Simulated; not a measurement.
# O4Se4NiPr4, r2SCAN: a self-consistent calculation at fixed positions

Program: an electronic-structure code (development build), plane waves with its own PAW datasets. The cell is a known structure type with other elements put in, at an estimated volume. It was generated, and needn't be a real material.

## Input

Lengths are in Å, energies in eV and positions fractional. Keys for the starting density, mixing and convergence are left out.

```yaml
crystal:
  lattice:
    - [0.0, 3.788223, 0.0]
    - [7.951039, -1.894112, 0.0]
    - [-3.446054, 1.894112, -8.628608]
  atoms:
    - { symbol: O, position: [0.3163, 0.0413, 0.4087] }
    - { symbol: O, position: [0.6837, 0.9587, 0.5913] }
    - { symbol: Se, position: [0.62365, 0.2313, 0.984] }
    - { symbol: Se, position: [0.37635, 0.7687, 0.016] }
    - { symbol: Se, position: [0.11553, 0.59926, 0.3682] }
    - { symbol: Se, position: [0.88447, 0.40074, 0.6318] }
    - { symbol: Ni, position: [0.0, 0.0, 0.0], spin: 2.0 }
    - { symbol: Pr, position: [0.47535, 0.28148, 0.33078], spin: 2.0 }
    - { symbol: Pr, position: [0.52465, 0.71852, 0.66922], spin: 2.0 }
    - { symbol: O, position: [0.949, 0.1179, 0.2199] }
    - { symbol: O, position: [0.051, 0.8821, 0.7801] }
    - { symbol: Pr, position: [0.77623, 0.87726, 0.3248], spin: 2.0 }
    - { symbol: Pr, position: [0.22377, 0.12274, 0.6752], spin: 2.0 }
kpoints:
  mp_grid: { grid: [5, 3, 2], shift: [0.5, 0.0, 0.5] }
magnetization:
  spin_polarized: true
scf:
  occupations: { method: fermi_dirac }
hamiltonian:
  pseudopotentials: { kind: paw }
  xc: r2scan
basis:
  ecutwfc: 500
```

## Result

- Free energy: -57849.2984 eV per cell, -4449.9460 eV per atom (its zero depends on the PAW datasets)
- Energy extrapolated to zero smearing: -57849.1678 eV per cell
- Valence electrons: 158
- k-points at the start of the run: 15 (the crystal's symmetry wasn't imposed)
- Spin: collinear
- Total spin moment of the cell: about 8.0 μB

Electrons near each atom are the smooth valence density's integral over a sphere (radii in Å: O 0.95, Se 1.40, Ni 1.38, Pr 1.40). The spheres may overlap, only waves up to 11 Å⁻¹ are summed, and the values aren't ionic charges. The spin moments are the program's own, from other spheres that don't overlap.

| Atom | Electrons | Spin moment, μB |
|---|---|---|
| O 1 | 5.80 | -0.05 |
| O 2 | 5.80 | -0.05 |
| Se 3 | 14.94 | -0.05 |
| Se 4 | 14.94 | -0.05 |
| Se 5 | 15.16 | -0.08 |
| Se 6 | 15.16 | -0.08 |
| Ni 7 | 17.68 | 0.80 |
| Pr 8 | 10.46 | 1.79 |
| Pr 9 | 10.46 | 1.79 |
| O 10 | 5.74 | -0.06 |
| O 11 | 5.74 | -0.06 |
| Pr 12 | 10.47 | 1.77 |
| Pr 13 | 10.47 | 1.77 |

Long-wave Fourier components of the smooth valence density, as its integral over the cell times exp(-iG·r), in electrons:

| h k l | d, Å | Re | Im |
|---|---|---|---|
| 0 0 1 | 8.629 | -2.16 | 0.00 |
| 0 1 0 | 7.384 | 27.3 | 0.00 |
| 0 1 -1 | 7.048 | 22.5 | 0.00 |
| 0 1 1 | 4.799 | 24.0 | 0.00 |
| 0 1 -2 | 4.528 | 17.9 | 0.00 |
| 0 0 2 | 4.314 | 15.0 | 0.00 |
| 0 2 -1 | 3.968 | -4.44 | 0.00 |
| 0 2 0 | 3.692 | -4.46 | 0.00 |
| 1 -1 1 | 3.658 | 9.35 | 0.00 |
| 1 0 0 | 3.658 | 9.35 | 0.00 |
| 0 2 -2 | 3.524 | -9.34 | 0.00 |
| 1 -1 0 | 3.524 | -9.43 | 0.00 |
| 1 0 1 | 3.524 | -9.43 | 0.00 |
| 0 1 2 | 3.238 | 5.75 | 0.00 |

This state isn't known to be the ground state. An open f shell has many self-consistent states, and a run often ends in a higher one.
